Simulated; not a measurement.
# CoO, PBE: a self-consistent calculation at fixed positions

Program: an electronic-structure code (development build), plane waves with its own PAW datasets. The cell is a known structure type with other elements put in, at an estimated volume. It was generated, and needn't be a real material.

## Input

Lengths are in Å, energies in eV and positions fractional. Keys for the starting density, mixing and convergence are left out.

```yaml
crystal:
  lattice:
    - [0.0, 2.1654429, 2.1654429]
    - [2.1654429, 0.0, 2.1654429]
    - [2.1654429, 2.1654429, 0.0]
  atoms:
    - { symbol: Co, position: [0.0, 0.0, 0.0], spin: 3.0 }
    - { symbol: O, position: [0.5, 0.5, 0.5] }
kpoints:
  mp_grid: { grid: [7, 7, 7], shift: [0.0, 0.0, 0.0] }
magnetization:
  spin_polarized: true
scf:
  occupations: { method: fermi_dirac }
hamiltonian:
  pseudopotentials: { kind: paw }
  xc: pbe
basis:
  ecutwfc: 420
```

## Result

- Free energy: -5692.1305 eV per cell, -2846.0653 eV per atom (its zero depends on the PAW datasets)
- Energy extrapolated to zero smearing: -5692.0718 eV per cell
- Valence electrons: 23
- k-points at the start of the run: 20
- Spin: collinear
- Total spin moment of the cell: about 2.9 μB

Electrons near each atom are the smooth valence density's integral over a sphere (radii in Å: Co 1.39, O 0.95). The spheres may overlap, only waves up to 11 Å⁻¹ are summed, and the values aren't ionic charges. The spin moments are the program's own, from other spheres that don't overlap.

| Atom | Electrons | Spin moment, μB |
|---|---|---|
| Co 1 | 16.34 | 2.51 |
| O 2 | 5.70 | 0.31 |

Long-wave Fourier components of the smooth valence density, as its integral over the cell times exp(-iG·r), in electrons:

| h k l | d, Å | Re | Im |
|---|---|---|---|
| 0 0 1 | 2.500 | 7.40 | 0.00 |
| 0 1 0 | 2.500 | 7.40 | 0.00 |
| 1 0 0 | 2.500 | 7.40 | 0.00 |
| 1 1 1 | 2.500 | 7.40 | 0.00 |
| 0 1 1 | 2.165 | 13.5 | 0.00 |
| 1 0 1 | 2.165 | 13.5 | 0.00 |
| 1 1 0 | 2.165 | 13.5 | 0.00 |
| 1 2 1 | 1.531 | 9.20 | 0.00 |
| 2 1 1 | 1.531 | 9.20 | 0.00 |
| 0 1 -1 | 1.531 | 9.20 | 0.00 |
| 1 0 -1 | 1.531 | 9.20 | 0.00 |
| 1 1 2 | 1.531 | 9.20 | 0.00 |
| 1 -1 0 | 1.531 | 9.20 | 0.00 |
| 0 1 2 | 1.306 | 4.64 | 0.00 |

This state isn't known to be the ground state.
